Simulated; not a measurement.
# S2La2F2, PBE: a self-consistent calculation at fixed positions

Program: an electronic-structure code (development build), plane waves with its own PAW datasets. The cell is disordered. It was generated, and needn't be a real material.

## Input

Lengths are in Å, energies in eV and positions fractional. Keys for the starting density, mixing and convergence are left out.

```yaml
crystal:
  lattice:
    - [4.512929, -0.390191, 1.133793]
    - [0.744386, 5.70332, -0.550087]
    - [0.481503, -0.73882, 4.697279]
  atoms:
    - { symbol: S, position: [0.860588, 0.230657, 0.50948] }
    - { symbol: S, position: [0.650743, 0.607628, 0.4283] }
    - { symbol: La, position: [0.307967, 0.463084, 0.023912] }
    - { symbol: La, position: [0.916988, 0.9376, 0.907181] }
    - { symbol: F, position: [0.351683, 0.911377, 0.255839] }
    - { symbol: F, position: [0.282664, 0.291277, 0.48344] }
kpoints:
  mp_grid: { grid: [4, 3, 4], shift: [0.5, 0.0, 0.5] }
magnetization:
  spin_polarized: false
scf:
  occupations: { method: fermi_dirac, width: 0.0262 }
  lower_state_search: "off"
hamiltonian:
  pseudopotentials: { kind: paw }
  xc: pbe
basis:
  ecutwfc: 420
```

## Result

- Free energy: -15925.1852 eV per cell, -2654.1975 eV per atom (its zero depends on the PAW datasets)
- Energy extrapolated to zero smearing: -15925.1799 eV per cell
- Valence electrons: 48
- k-points at the start of the run: 24
- Spin: not polarised

Electrons near each atom are the smooth valence density's integral over a sphere (radii in Å: S 1.32, La 1.40, F 0.96). The spheres may overlap, only waves up to 11 Å⁻¹ are summed, and the values aren't ionic charges.

| Atom | Electrons |
|---|---|
| S 1 | 5.43 |
| S 2 | 5.33 |
| La 3 | 8.22 |
| La 4 | 8.17 |
| F 5 | 6.66 |
| F 6 | 6.72 |

Long-wave Fourier components of the smooth valence density, as its integral over the cell times exp(-iG·r), in electrons:

| h k l | d, Å | Re | Im |
|---|---|---|---|
| 0 1 0 | 5.585 | 0.36 | -3.41 |
| 1 0 0 | 4.349 | -1.59 | -7.27 |
| 0 0 1 | 4.330 | -2.68 | -5.97 |
| 0 1 -1 | 3.946 | -0.22 | 7.77 |
| 1 0 1 | 3.846 | -3.63 | 5.35 |
| 1 1 0 | 3.631 | 0.96 | 0.85 |
| 1 -1 1 | 3.379 | -1.86 | 8.22 |
| 1 -1 0 | 3.262 | 8.35 | 4.04 |
| 0 1 1 | 3.063 | 4.27 | 5.82 |
| 1 1 1 | 2.991 | -2.09 | 10.5 |
| 0 2 0 | 2.792 | 1.77 | 8.60 |
| 0 2 -1 | 2.680 | 7.83 | 4.45 |
| 1 0 -1 | 2.628 | 7.55 | -4.90 |
| 1 1 -1 | 2.611 | 11.5 | 3.62 |

This state isn't known to be the ground state.
